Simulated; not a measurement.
# H6O4Al2, a composed functional: a self-consistent calculation at fixed positions

Program: an electronic-structure code (development build), plane waves with its own PAW datasets. The cell is a known structure type with other elements put in, at an estimated volume, with no exact symmetry. It was generated, and needn't be a real material.

## Input

Lengths are in Å, energies in eV and positions fractional. Keys for the starting density, mixing and convergence are left out.

```yaml
crystal:
  lattice:
    - [3.63432885, 4.10940622, -0.00457]
    - [3.61270964, -4.09011604, 0.02751697]
    - [1.07893994, 0.01451933, -2.94945683]
  atoms:
    - { symbol: H, position: [0.22324, 0.992796, 0.000953] }
    - { symbol: H, position: [0.010393, 0.775818, 0.999286] }
    - { symbol: H, position: [0.770797, 0.013984, 0.011324] }
    - { symbol: H, position: [0.98621, 0.223855, 0.988667] }
    - { symbol: O, position: [0.206681, 0.794998, 0.996933] }
    - { symbol: O, position: [0.794884, 0.202987, 0.984169] }
    - { symbol: Al, position: [0.353479, 0.654001, 0.492324] }
    - { symbol: Al, position: [0.649485, 0.338283, 0.501075] }
    - { symbol: H, position: [0.24374, 0.232854, 0.377153] }
    - { symbol: H, position: [0.766063, 0.766502, 0.626097] }
    - { symbol: O, position: [0.284286, 0.289372, 0.6074] }
    - { symbol: O, position: [0.718805, 0.714705, 0.395141] }
kpoints:
  mp_grid: { grid: [4, 4, 6], shift: [0.0, 0.5, 0.5] }
magnetization:
  spin_polarized: false
scf:
  occupations: { method: fermi_dirac, width: 0.0488 }
  lower_state_search: "off"
hamiltonian:
  pseudopotentials: { kind: paw }
  xc: { exchange: r2scan, correlation: pbe }
basis:
  ecutwfc: 500
```

## Result

- Free energy: -3444.0720 eV per cell, -287.0060 eV per atom (its zero depends on the PAW datasets)
- Energy extrapolated to zero smearing: -3444.0625 eV per cell
- Valence electrons: 36
- k-points at the start of the run: 48
- Spin: not polarised

Electrons near each atom are the smooth valence density's integral over a sphere (radii in Å: H 0.66, O 0.95, Al 1.40). The spheres may overlap, only waves up to 11 Å⁻¹ are summed, and the values aren't ionic charges.

| Atom | Electrons |
|---|---|
| H 1 | 0.83 |
| H 2 | 0.85 |
| H 3 | 0.97 |
| H 4 | 0.89 |
| O 5 | 5.99 |
| O 6 | 6.07 |
| Al 7 | 2.88 |
| Al 8 | 2.85 |
| H 9 | 1.24 |
| H 10 | 1.23 |
| O 11 | 6.04 |
| O 12 | 6.02 |

Long-wave Fourier components of the smooth valence density, as its integral over the cell times exp(-iG·r), in electrons:

| h k l | d, Å | Re | Im |
|---|---|---|---|
| 1 0 0 | 5.246 | 0.49 | 0.03 |
| 0 1 0 | 5.235 | 0.63 | -0.02 |
| 1 -1 0 | 4.100 | 2.72 | 0.09 |
| 1 1 0 | 3.407 | 1.58 | 0.24 |
| 0 0 1 | 2.953 | 2.52 | 0.53 |
| 1 0 1 | 2.929 | 9.53 | 0.06 |
| 0 1 1 | 2.911 | 10.4 | 0.02 |
| 1 1 1 | 2.741 | 12.8 | 0.33 |
| 2 0 0 | 2.623 | -15.2 | 0.25 |
| 0 2 0 | 2.617 | -14.9 | 0.02 |
| 2 -1 0 | 2.539 | -7.96 | 0.03 |
| 1 -2 0 | 2.535 | -8.68 | 0.03 |
| 1 -1 1 | 2.405 | -13.0 | -0.28 |
| 1 -1 -1 | 2.387 | -12.3 | 0.39 |

This state isn't known to be the ground state.
